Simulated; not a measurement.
# Fe4As4Se4, r2SCAN +U: a self-consistent calculation at fixed positions

Program: an electronic-structure code (development build), plane waves with its own PAW datasets. The cell is a known structure type with other elements put in, at an estimated volume. It was generated, and needn't be a real material.

## Input

Lengths are in Å, energies in eV and positions fractional. Keys for the starting density, mixing and convergence are left out.

```yaml
crystal:
  lattice:
    - [-4.902228, 0.0, 3.30939]
    - [0.0, -5.82494, 0.0]
    - [4.902228, 0.0, 3.30939]
  atoms:
    - { symbol: Fe, position: [0.275, 0.0, 0.275] }
    - { symbol: Fe, position: [0.725, 0.0, 0.725] }
    - { symbol: Fe, position: [0.725, 0.5, 0.225] }
    - { symbol: Fe, position: [0.275, 0.5, 0.775] }
    - { symbol: As, position: [0.853, 0.872, 0.147] }
    - { symbol: As, position: [0.147, 0.128, 0.853] }
    - { symbol: As, position: [0.147, 0.372, 0.353] }
    - { symbol: As, position: [0.853, 0.628, 0.647] }
    - { symbol: Se, position: [0.333, 0.868, 0.667] }
    - { symbol: Se, position: [0.667, 0.132, 0.333] }
    - { symbol: Se, position: [0.667, 0.368, 0.833] }
    - { symbol: Se, position: [0.333, 0.632, 0.167] }
kpoints:
  mp_grid: { grid: [4, 3, 4], shift: [0.0, 0.5, 0.0] }
magnetization:
  spin_polarized: false
scf:
  occupations: { method: methfessel_paxton, width: 0.0148 }
  lower_state_search: "off"
hamiltonian:
  pseudopotentials: { kind: paw }
  xc: r2scan
  hubbard:
    projectors: all-electron-ortho-atomic
    sites: [{ species: As, l: p, u_eff: 3.11 }]
basis:
  ecutwfc: 500
```

## Result

- Free energy: -59307.4380 eV per cell, -4942.2865 eV per atom (its zero depends on the PAW datasets)
- Energy extrapolated to zero smearing: -59307.4380 eV per cell
- Valence electrons: 188
- k-points at the start of the run: 20
- Spin: not polarised

Electrons near each atom are the smooth valence density's integral over a sphere (radii in Å: Fe 1.40, As 1.40, Se 1.40). The spheres may overlap, only waves up to 11 Å⁻¹ are summed, and the values aren't ionic charges.

| Atom | Electrons |
|---|---|
| Fe 1 | 16.24 |
| Fe 2 | 16.24 |
| Fe 3 | 16.24 |
| Fe 4 | 16.24 |
| As 5 | 14.27 |
| As 6 | 14.27 |
| As 7 | 14.27 |
| As 8 | 14.27 |
| Se 9 | 15.36 |
| Se 10 | 15.36 |
| Se 11 | 15.36 |
| Se 12 | 15.36 |

Eigenvalues of the Hubbard occupation matrices (for one spin):

- As 5 4p: 0.44 0.64 0.67
- As 6 4p: 0.44 0.64 0.67
- As 7 4p: 0.44 0.64 0.67
- As 8 4p: 0.44 0.64 0.67

Long-wave Fourier components of the smooth valence density, as its integral over the cell times exp(-iG·r), in electrons:

| h k l | d, Å | Re | Im |
|---|---|---|---|
| 1 0 0 | 5.486 | -5.31 | 0.00 |
| 0 1 1 | 3.994 | -5.43 | 0.00 |
| 0 1 -1 | 3.994 | -5.43 | 0.00 |
| 1 1 0 | 3.994 | 5.18 | 0.00 |
| 1 -1 0 | 3.994 | -5.18 | 0.00 |
| 1 1 -1 | 3.751 | 26.0 | 0.00 |
| 1 -1 -1 | 3.751 | 26.0 | 0.00 |
| 1 0 -2 | 2.930 | -1.22 | 0.00 |
| 0 2 0 | 2.913 | 39.8 | 0.00 |
| 1 1 1 | 2.877 | 12.8 | 0.00 |
| 1 -1 1 | 2.877 | 12.8 | 0.00 |
| 0 0 2 | 2.743 | -72.4 | 0.00 |
| 2 0 0 | 2.743 | -72.4 | 0.00 |
| 1 1 -2 | 2.618 | -9.63 | 0.00 |

This state isn't known to be the ground state.
